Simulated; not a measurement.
# Yb3AuIn3C2, PBE: a self-consistent calculation at fixed positions

Program: an electronic-structure code (development build), plane waves with its own PAW datasets. The cell is a known structure type with other elements put in, then strained and with its atoms displaced. It was generated, and needn't be a real material.

## Input

Lengths are in Å, energies in eV and positions fractional. Keys for the starting density, mixing and convergence are left out.

```yaml
crystal:
  lattice:
    - [7.115173, -0.017736, 0.001405]
    - [-3.572946, 6.168427, -0.036582]
    - [0.000849, -0.025038, 4.296283]
  atoms:
    - { symbol: Yb, position: [0.4267, 0.006712, 0.489929] }
    - { symbol: Yb, position: [0.579647, 0.594571, 0.501406] }
    - { symbol: Yb, position: [0.994979, 0.428914, 0.493882] }
    - { symbol: Au, position: [0.009046, 0.005009, 0.490381] }
    - { symbol: In, position: [0.761283, 0.993931, 0.975349] }
    - { symbol: In, position: [0.25607, 0.255876, 0.01124] }
    - { symbol: In, position: [0.001391, 0.744963, 0.009333] }
    - { symbol: C, position: [0.360957, 0.682019, 0.990372] }
    - { symbol: C, position: [0.686568, 0.349977, 0.002419] }
kpoints:
  mp_grid: { grid: [3, 3, 4], shift: [0.0, 0.5, 0.5] }
magnetization:
  spin_polarized: false
scf:
  occupations: { method: fermi_dirac, width: 0.0146 }
  lower_state_search: "off"
hamiltonian:
  pseudopotentials: { kind: paw }
  xc: pbe
basis:
  ecutwfc: 420
```

## Result

- Free energy: -71827.9709 eV per cell, -7980.8857 eV per atom (its zero depends on the PAW datasets)
- Energy extrapolated to zero smearing: -71827.9685 eV per cell
- Valence electrons: 138
- k-points at the start of the run: 18
- Spin: not polarised

Electrons near each atom are the smooth valence density's integral over a sphere (radii in Å: Yb 1.40, Au 1.40, In 1.40, C 1.06). The spheres may overlap, only waves up to 11 Å⁻¹ are summed, and the values aren't ionic charges.

| Atom | Electrons |
|---|---|
| Yb 1 | 22.00 |
| Yb 2 | 22.03 |
| Yb 3 | 22.01 |
| Au 4 | 18.07 |
| In 5 | 11.58 |
| In 6 | 11.53 |
| In 7 | 11.56 |
| C 8 | 3.27 |
| C 9 | 3.26 |

Long-wave Fourier components of the smooth valence density, as its integral over the cell times exp(-iG·r), in electrons:

| h k l | d, Å | Re | Im |
|---|---|---|---|
| 1 -1 0 | 6.175 | 8.24 | -0.01 |
| 0 1 0 | 6.159 | 7.88 | 2.11 |
| 1 0 0 | 6.148 | 7.99 | 0.93 |
| 0 0 1 | 4.296 | -38.0 | -2.32 |
| 1 -2 0 | 3.564 | -6.23 | -16.2 |
| 2 -1 0 | 3.558 | -13.4 | 10.7 |
| 1 1 0 | 3.549 | -13.9 | -16.2 |
| 0 1 -1 | 3.543 | 5.77 | -0.40 |
| 1 -1 1 | 3.537 | 5.12 | 0.53 |
| 1 0 -1 | 3.531 | 8.95 | 0.89 |
| 1 -1 -1 | 3.516 | 9.75 | -0.45 |
| 1 0 1 | 3.512 | 4.20 | -1.30 |
| 0 1 1 | 3.505 | 4.16 | -0.66 |
| 2 -2 0 | 3.087 | 38.4 | 6.86 |

This state isn't known to be the ground state.
